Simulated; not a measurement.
# PbSc, LDA: a self-consistent calculation at fixed positions

Program: an electronic-structure code (development build), plane waves with its own PAW datasets. The cell is a known structure type with other elements put in, at an estimated volume, with no exact symmetry. It was generated, and needn't be a real material.

## Input

Lengths are in Å, energies in eV and positions fractional. Keys for the starting density, mixing and convergence are left out.

```yaml
crystal:
  lattice:
    - [3.52403101, 0.01378178, 0.01971888]
    - [0.01378178, 3.82659196, 0.04341644]
    - [0.01971888, 0.04341644, 3.62310107]
  atoms:
    - { symbol: Pb, position: [0.072535, 0.898383, 0.041889] }
    - { symbol: Sc, position: [0.502489, 0.432647, 0.511283] }
kpoints:
  mp_grid: { grid: [5, 5, 5], shift: [0.0, 0.0, 0.0] }
magnetization:
  spin_polarized: false
scf:
  occupations: { method: fermi_dirac }
  lower_state_search: "off"
hamiltonian:
  pseudopotentials: { kind: paw }
  xc: lda
basis:
  ecutwfc: 420
```

## Result

- Free energy: -13691.9743 eV per cell, -6845.9871 eV per atom (its zero depends on the PAW datasets)
- Energy extrapolated to zero smearing: -13691.9265 eV per cell
- Valence electrons: 25
- k-points at the start of the run: 63
- Spin: not polarised

Electrons near each atom are the smooth valence density's integral over a sphere (radii in Å: Pb 1.40, Sc 1.40). The spheres may overlap, only waves up to 11 Å⁻¹ are summed, and the values aren't ionic charges.

| Atom | Electrons |
|---|---|
| Pb 1 | 12.21 |
| Sc 2 | 9.51 |

Long-wave Fourier components of the smooth valence density, as its integral over the cell times exp(-iG·r), in electrons:

| h k l | d, Å | Re | Im |
|---|---|---|---|
| 0 1 0 | 3.826 | 0.59 | 2.47 |
| 0 0 1 | 3.622 | 1.39 | -1.83 |
| 1 0 0 | 3.524 | 0.74 | -3.78 |
| 0 1 1 | 2.661 | 11.4 | 4.34 |
| 1 1 0 | 2.601 | 11.3 | 3.34 |
| 0 1 -1 | 2.600 | 8.77 | 7.55 |
| 1 -1 0 | 2.583 | 7.83 | -7.88 |
| 1 0 1 | 2.540 | 9.98 | -4.50 |
| 1 0 -1 | 2.512 | 11.3 | -0.86 |
| 1 1 1 | 2.137 | 0.47 | -1.86 |
| 1 -1 -1 | 2.111 | -1.02 | -1.81 |
| 1 -1 1 | 2.095 | -2.86 | -2.28 |
| 1 1 -1 | 2.089 | 0.21 | -0.06 |
| 0 2 0 | 1.913 | 3.68 | 6.57 |

This state isn't known to be the ground state.
